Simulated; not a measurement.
# Zr3O12Ba4, PBE +U: a self-consistent calculation at fixed positions

Program: an electronic-structure code (development build), plane waves with its own PAW datasets. The cell is a crystal's, with a point defect. It was generated, and needn't be a real material.

## Input

Lengths are in Å, energies in eV and positions fractional. Keys for the starting density, mixing and convergence are left out.

```yaml
crystal:
  lattice:
    - [4.17939923, 4.17939923, 0.0]
    - [-4.17939923, 4.17939923, 0.0]
    - [0.0, 0.0, 8.35879845]
  atoms:
    - { symbol: Zr, position: [0.0, 0.0, 0.5] }
    - { symbol: Zr, position: [0.5, 0.5, 0.0] }
    - { symbol: Zr, position: [0.5, 0.5, 0.5] }
    - { symbol: O, position: [0.25737096, 0.74262904, 0.0] }
    - { symbol: O, position: [0.25, 0.75, 0.5] }
    - { symbol: O, position: [0.74262904, 0.25737096, 0.0] }
    - { symbol: O, position: [0.75, 0.25, 0.5] }
    - { symbol: O, position: [0.25737096, 0.25737096, 0.0], spin: 1.0 }
    - { symbol: O, position: [0.25, 0.25, 0.5] }
    - { symbol: O, position: [0.74262904, 0.74262904, 0.0], spin: 1.0 }
    - { symbol: O, position: [0.75, 0.75, 0.5] }
    - { symbol: O, position: [0.0, 0.0, 0.25737096], spin: 1.0 }
    - { symbol: O, position: [0.0, 0.0, 0.74262904], spin: 1.0 }
    - { symbol: O, position: [0.5, 0.5, 0.25] }
    - { symbol: O, position: [0.5, 0.5, 0.75] }
    - { symbol: Ba, position: [0.5, 0.0, 0.25] }
    - { symbol: Ba, position: [0.5, 0.0, 0.75] }
    - { symbol: Ba, position: [0.0, 0.5, 0.25] }
    - { symbol: Ba, position: [0.0, 0.5, 0.75] }
kpoints:
  mp_grid: { grid: [3, 3, 2], shift: [0.0, 0.0, 0.5] }
magnetization:
  spin_polarized: true
scf:
  occupations: { method: fermi_dirac }
hamiltonian:
  pseudopotentials: { kind: paw }
  xc: pbe
  hubbard:
    projectors: all-electron-ortho-atomic
    sites: [{ species: O, l: p, u_eff: 6.25 }]
basis:
  ecutwfc: 420
```

## Result

- Free energy: -43153.4816 eV per cell, -2271.2359 eV per atom (its zero depends on the PAW datasets)
- Energy extrapolated to zero smearing: -43153.4815 eV per cell
- Valence electrons: 148
- k-points at the start of the run: 9 (the crystal's symmetry wasn't imposed)
- Spin: collinear
- Total spin moment of the cell: about 4.0 μB

Electrons near each atom are the smooth valence density's integral over a sphere (radii in Å: Zr 1.40, O 0.95, Ba 1.40). The spheres may overlap, only waves up to 11 Å⁻¹ are summed, and the values aren't ionic charges. The spin moments are the program's own, from other spheres that don't overlap.

| Atom | Electrons | Spin moment, μB |
|---|---|---|
| Zr 1 | 10.48 | -0.03 |
| Zr 2 | 10.66 | -0.08 |
| Zr 3 | 10.33 | 0.00 |
| O 4 | 5.54 | 0.69 |
| O 5 | 5.82 | 0.00 |
| O 6 | 5.54 | 0.69 |
| O 7 | 5.82 | 0.00 |
| O 8 | 5.54 | 0.69 |
| O 9 | 5.82 | 0.00 |
| O 10 | 5.54 | 0.69 |
| O 11 | 5.82 | 0.00 |
| O 12 | 5.60 | 0.48 |
| O 13 | 5.60 | 0.48 |
| O 14 | 5.83 | 0.00 |
| O 15 | 5.83 | 0.00 |
| Ba 16 | 7.34 | 0.00 |
| Ba 17 | 7.34 | 0.00 |
| Ba 18 | 7.34 | 0.00 |
| Ba 19 | 7.34 | 0.00 |

Long-wave Fourier components of the smooth valence density, as its integral over the cell times exp(-iG·r), in electrons:

| h k l | d, Å | Re | Im |
|---|---|---|---|
| 0 0 1 | 8.359 | -11.4 | 0.00 |
| 0 1 0 | 5.911 | -10.5 | 0.00 |
| 1 0 0 | 5.911 | -10.5 | 0.00 |
| 0 1 1 | 4.826 | -10.0 | 0.00 |
| 0 1 -1 | 4.826 | -10.0 | 0.00 |
| 1 0 1 | 4.826 | -10.0 | 0.00 |
| 1 0 -1 | 4.826 | -10.0 | 0.00 |
| 1 1 0 | 4.179 | 23.2 | 0.00 |
| 1 -1 0 | 4.179 | 23.2 | 0.00 |
| 0 0 2 | 4.179 | 22.5 | 0.00 |
| 1 1 1 | 3.738 | -7.38 | 0.00 |
| 1 1 -1 | 3.738 | -7.38 | 0.00 |
| 1 -1 1 | 3.738 | -7.38 | 0.00 |
| 1 -1 -1 | 3.738 | -7.38 | 0.00 |

This state isn't known to be the ground state.
